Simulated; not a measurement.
# Pb2F7Cs3, a composed functional: a self-consistent calculation at fixed positions

Program: an electronic-structure code (development build), plane waves with its own PAW datasets. The cell is a stack of two films. It was generated, and needn't be a real material.

## Input

Lengths are in Å, energies in eV and positions fractional. Keys for the starting density, mixing and convergence are left out.

```yaml
crystal:
  lattice:
    - [4.194262, 0.060728, 0.150757]
    - [2.149724, 3.673394, 0.047784]
    - [0.639934, -0.135255, 17.801381]
  atoms:
    - { symbol: Pb, position: [0.399595, 0.437701, 0.093264] }
    - { symbol: Pb, position: [0.750384, 0.771436, 0.281129] }
    - { symbol: F, position: [0.734613, 0.787959, 0.138838] }
    - { symbol: F, position: [0.063267, 0.104668, 0.330122] }
    - { symbol: F, position: [0.073831, 0.098736, 0.048713] }
    - { symbol: F, position: [0.400507, 0.438428, 0.237816] }
    - { symbol: Cs, position: [0.876477, 0.434468, 0.552825] }
    - { symbol: Cs, position: [0.20738, 0.774562, 0.746737] }
    - { symbol: Cs, position: [0.558941, 0.086804, 0.943207] }
    - { symbol: F, position: [0.218856, 0.749911, 0.453443] }
    - { symbol: F, position: [0.554567, 0.086751, 0.653554] }
    - { symbol: F, position: [0.883685, 0.434179, 0.847456] }
kpoints:
  mp_grid: { grid: [5, 5, 1], shift: [0.0, 0.0, 0.5] }
magnetization:
  spin_polarized: false
scf:
  occupations: { method: cold, width: 0.2301 }
  lower_state_search: "off"
hamiltonian:
  pseudopotentials: { kind: paw }
  xc:
    exchange: { pbe: { weight: 1.0, kappa: 0.592, mu: 0.2756 } }
    correlation: lda
basis:
  ecutwfc: 420
```

## Result

- Free energy: -47248.3262 eV per cell, -3937.3605 eV per atom (its zero depends on the PAW datasets)
- Energy extrapolated to zero smearing: -47248.3543 eV per cell
- Valence electrons: 104
- k-points at the start of the run: 13
- Spin: not polarised

Electrons near each atom are the smooth valence density's integral over a sphere (radii in Å: Pb 1.40, F 0.96, Cs 1.40). The spheres may overlap, only waves up to 11 Å⁻¹ are summed, and the values aren't ionic charges.

| Atom | Electrons |
|---|---|
| Pb 1 | 11.82 |
| Pb 2 | 11.72 |
| F 3 | 6.70 |
| F 4 | 6.65 |
| F 5 | 6.72 |
| F 6 | 6.69 |
| Cs 7 | 6.70 |
| Cs 8 | 6.71 |
| Cs 9 | 6.75 |
| F 10 | 6.61 |
| F 11 | 6.69 |
| F 12 | 6.68 |

Long-wave Fourier components of the smooth valence density, as its integral over the cell times exp(-iG·r), in electrons:

| h k l | d, Å | Re | Im |
|---|---|---|---|
| 0 0 1 | 17.765 | 9.88 | -17.5 |
| 0 0 2 | 8.883 | -7.60 | -8.88 |
| 0 0 3 | 5.922 | 3.30 | -0.66 |
| 0 0 4 | 4.441 | -0.38 | -15.3 |
| 1 1 0 | 3.676 | -1.42 | 4.37 |
| 0 1 0 | 3.642 | -1.42 | 2.40 |
| 1 1 1 | 3.640 | 2.69 | 3.82 |
| 1 0 0 | 3.583 | -1.38 | 1.56 |
| 0 1 -1 | 3.579 | -11.6 | -10.8 |
| 1 1 -1 | 3.561 | -8.20 | 4.31 |
| 1 0 1 | 3.561 | -6.07 | 3.85 |
| 0 1 1 | 3.556 | 4.61 | -5.90 |
| 0 0 5 | 3.553 | -20.2 | -14.1 |
| 1 0 -1 | 3.465 | -4.93 | -0.08 |

This state isn't known to be the ground state.
